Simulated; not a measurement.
# KZn4P3, a composed functional +U: a self-consistent calculation at fixed positions

Program: an electronic-structure code (development build), plane waves with its own PAW datasets. The cell is strained, with displaced atoms. It was generated, and needn't be a real material.

## Input

Lengths are in Å, energies in eV and positions fractional. Keys for the starting density, mixing and convergence are left out.

```yaml
crystal:
  lattice:
    - [3.975554, -0.056729, -0.027204]
    - [-2.036906, 3.461892, 0.055862]
    - [-0.043872, -2.151568, 11.115087]
  atoms:
    - { symbol: K, position: [0.510159, 0.013089, 0.500249] }
    - { symbol: Zn, position: [0.260302, 0.585934, 0.917293] }
    - { symbol: Zn, position: [0.72888, 0.403224, 0.099545] }
    - { symbol: Zn, position: [0.078609, 0.175819, 0.271997] }
    - { symbol: Zn, position: [0.896007, 0.792546, 0.740985] }
    - { symbol: P, position: [0.252117, 0.481492, 0.717448] }
    - { symbol: P, position: [0.760786, 0.558699, 0.309816] }
    - { symbol: P, position: [0.005433, 0.002268, 0.008221] }
kpoints:
  mp_grid: { grid: [5, 5, 2], shift: [0.0, 0.0, 0.0] }
magnetization:
  spin_polarized: false
scf:
  occupations: { method: fermi_dirac }
  lower_state_search: "off"
hamiltonian:
  pseudopotentials: { kind: paw }
  xc: { exchange: { rpw86: 0.3, b88: 0.7 }, correlation: lda }
  hubbard:
    projectors: all-electron-ortho-atomic
    sites: [{ species: Zn, l: d, u_eff: 8.18 }]
basis:
  ecutwfc: 420
```

## Result

- Free energy: -17370.0182 eV per cell, -2171.2523 eV per atom (its zero depends on the PAW datasets)
- Energy extrapolated to zero smearing: -17370.0138 eV per cell
- Valence electrons: 72
- k-points at the start of the run: 26
- Spin: not polarised

Electrons near each atom are the smooth valence density's integral over a sphere (radii in Å: K 1.40, Zn 1.40, P 1.39). The spheres may overlap, only waves up to 11 Å⁻¹ are summed, and the values aren't ionic charges.

| Atom | Electrons |
|---|---|
| K 1 | 7.90 |
| Zn 2 | 11.45 |
| Zn 3 | 11.35 |
| Zn 4 | 11.50 |
| Zn 5 | 11.54 |
| P 6 | 4.90 |
| P 7 | 4.82 |
| P 8 | 4.74 |

Eigenvalues of the Hubbard occupation matrices (for one spin):

- Zn 2 3d: 1.00 1.00 1.00 1.00 1.00
- Zn 3 3d: 1.00 1.00 1.00 1.00 1.00
- Zn 4 3d: 1.00 1.00 1.00 1.00 1.00
- Zn 5 3d: 1.00 1.00 1.00 1.00 1.00

Long-wave Fourier components of the smooth valence density, as the integral over the cell of the density times exp(-iG·r), in electrons:

| h k l | d, Å | Re | Im |
|---|---|---|---|
| 0 0 1 | 11.140 | 10.7 | -0.94 |
| 0 0 2 | 5.570 | -7.39 | 1.47 |
| 0 0 3 | 3.713 | 3.51 | -1.71 |
| 1 -1 0 | 3.472 | 4.20 | -0.34 |
| 0 1 -1 | 3.405 | 5.59 | 2.11 |
| 1 -1 1 | 3.393 | -3.21 | 0.19 |
| 1 0 0 | 3.381 | 10.2 | 1.40 |
| 0 1 0 | 3.378 | -5.29 | 0.21 |
| 1 0 -1 | 3.329 | 0.38 | -0.49 |
| 1 -1 -1 | 3.242 | 1.51 | 0.70 |
| 1 0 1 | 3.148 | 8.43 | -1.61 |
| 0 1 -2 | 3.148 | 4.76 | -1.35 |
| 0 1 1 | 3.083 | -34.8 | -0.76 |
| 1 -1 2 | 3.058 | -34.2 | 2.91 |

This state isn't known to be the ground state.
